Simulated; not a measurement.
# HgBr2N2H6, a composed functional: a self-consistent calculation at fixed positions

Program: an electronic-structure code (development build), plane waves with its own PAW datasets. The system is an isolated atom, molecule or cluster in a periodic box.

## Input

Lengths are in Å, energies in eV and positions fractional. Keys for the starting density, mixing and convergence are left out.

```yaml
crystal:
  lattice:
    - [13.954331, 0.0, 0.0]
    - [0.0, 13.869799, 0.0]
    - [0.0, 0.0, 13.67172]
  atoms:
    - { symbol: Hg, position: [0.508737292, 0.474016252, 0.510223833] }
    - { symbol: Br, position: [0.47629623, 0.461628298, 0.343838195] }
    - { symbol: Br, position: [0.663125418, 0.407364356, 0.549630565] }
    - { symbol: "N", position: [0.4031324, 0.406625341, 0.585058727] }
    - { symbol: H, position: [0.336874582, 0.440771071, 0.565062892] }
    - { symbol: H, position: [0.406217389, 0.338927732, 0.564508191] }
    - { symbol: H, position: [0.419078511, 0.416173611, 0.656161805] }
    - { symbol: "N", position: [0.503000598, 0.610957835, 0.547267144] }
    - { symbol: H, position: [0.49150993, 0.661072268, 0.483398964] }
    - { symbol: H, position: [0.451386555, 0.623136722, 0.591744428] }
    - { symbol: H, position: [0.56838482, 0.64080279, 0.572411097] }
kpoints:
  mp_grid: { grid: [1, 1, 1], shift: [0.0, 0.0, 0.0] }
magnetization:
  spin_polarized: false
scf:
  occupations: { method: fermi_dirac }
  lower_state_search: "off"
hamiltonian:
  pseudopotentials: { kind: paw }
  xc: { exchange: r2scan, correlation: pbe }
basis:
  ecutwfc: 500
```

## Result

- Free energy: -20277.8680 eV per cell, -1843.4425 eV per atom (its zero depends on the PAW datasets)
- Energy extrapolated to zero smearing: -20277.8680 eV per cell
- Valence electrons: 50
- k-points at the start of the run: 1
- Spin: not polarised

Electrons near each atom are the smooth valence density's integral over a sphere (radii in Å: Hg 1.40, Br 1.40, N 1.02, H 0.66). The spheres may overlap, only waves up to 11 Å⁻¹ are summed, and the values aren't ionic charges.

| Atom | Electrons |
|---|---|
| Hg 1 | 19.27 |
| Br 2 | 6.29 |
| Br 3 | 6.22 |
| N 4 | 5.60 |
| H 5 | 0.86 |
| H 6 | 1.02 |
| H 7 | 0.98 |
| N 8 | 5.55 |
| H 9 | 0.78 |
| H 10 | 1.09 |
| H 11 | 0.88 |

Long-wave Fourier components of the smooth valence density, as its integral over the cell times exp(-iG·r), in electrons:

| h k l | d, Å | Re | Im |
|---|---|---|---|
| 1 0 0 | 13.954 | -43.4 | 1.79 |
| 0 1 0 | 13.870 | -43.5 | -7.82 |
| 0 0 1 | 13.672 | -43.3 | 3.62 |
| 1 1 0 | 9.837 | 38.7 | 3.55 |
| 1 -1 0 | 9.837 | 37.4 | -6.38 |
| 1 0 1 | 9.766 | 37.1 | -4.34 |
| 1 0 -1 | 9.766 | 38.2 | -0.54 |
| 0 1 1 | 9.737 | 38.3 | 4.05 |
| 0 1 -1 | 9.737 | 37.0 | 8.44 |
| 1 1 1 | 7.985 | -33.1 | -0.98 |
| 1 1 -1 | 7.985 | -34.5 | -2.51 |
| 1 -1 1 | 7.985 | -31.8 | 6.72 |
| 1 -1 -1 | 7.985 | -32.5 | 4.80 |
| 2 0 0 | 6.977 | 29.6 | 0.63 |

This state isn't known to be the ground state.
